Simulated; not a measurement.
# Hf, PBE: a self-consistent calculation at fixed positions

Program: an electronic-structure code (development build), plane waves with its own PAW datasets. The cell is a known structure type with other elements put in, then strained and with its atoms displaced. It was generated, and needn't be a real material.

## Input

Lengths are in Å, energies in eV and positions fractional. Keys for the starting density, mixing and convergence are left out.

```yaml
crystal:
  lattice:
    - [-1.961128, 1.909593, 1.926761]
    - [1.90888, -1.898774, 1.863694]
    - [1.935319, 1.872964, -1.915942]
  atoms:
    - { symbol: Hf, position: [0.957711, 0.959578, 0.077474] }
kpoints:
  mp_grid: { grid: [7, 7, 7], shift: [0.5, 0.0, 0.5] }
magnetization:
  spin_polarized: false
scf:
  occupations: { method: fermi_dirac }
  lower_state_search: "off"
hamiltonian:
  pseudopotentials: { kind: paw }
  xc: pbe
basis:
  ecutwfc: 420
```

## Result

- Free energy: -15720.9359 eV per cell, -15720.9359 eV per atom (its zero depends on the PAW datasets)
- Energy extrapolated to zero smearing: -15720.8937 eV per cell
- Valence electrons: 26
- k-points at the start of the run: 172
- Spin: not polarised

Electrons near each atom are the smooth valence density's integral over a sphere (radii in Å: Hf 1.40). The spheres may overlap, only waves up to 11 Å⁻¹ are summed, and the values aren't ionic charges.

| Atom | Electrons |
|---|---|
| Hf 1 | 23.72 |

Long-wave Fourier components of the smooth valence density, as its integral over the cell times exp(-iG·r), in electrons:

| h k l | d, Å | Re | Im |
|---|---|---|---|
| 1 0 -1 | 2.736 | 11.8 | 11.1 |
| 1 -1 0 | 2.714 | 16.1 | 0.19 |
| 1 0 0 | 2.684 | 15.4 | 4.19 |
| 0 0 1 | 2.678 | 14.1 | -7.45 |
| 0 1 -1 | 2.670 | 11.7 | 10.7 |
| 0 1 0 | 2.662 | 15.3 | 3.98 |
| 1 -1 -1 | 1.921 | 10.2 | 5.57 |
| 1 1 -1 | 1.895 | 6.13 | 9.68 |
| 1 -1 1 | 1.891 | 10.2 | -5.23 |
| 2 -1 -1 | 1.584 | 6.29 | 6.03 |
| 2 0 -1 | 1.571 | 4.50 | 7.31 |
| 1 0 -2 | 1.567 | 2.78 | 8.08 |
| 2 -1 0 | 1.565 | 8.20 | 2.34 |
| 1 1 -2 | 1.558 | 0.66 | 8.43 |

This state isn't known to be the ground state.
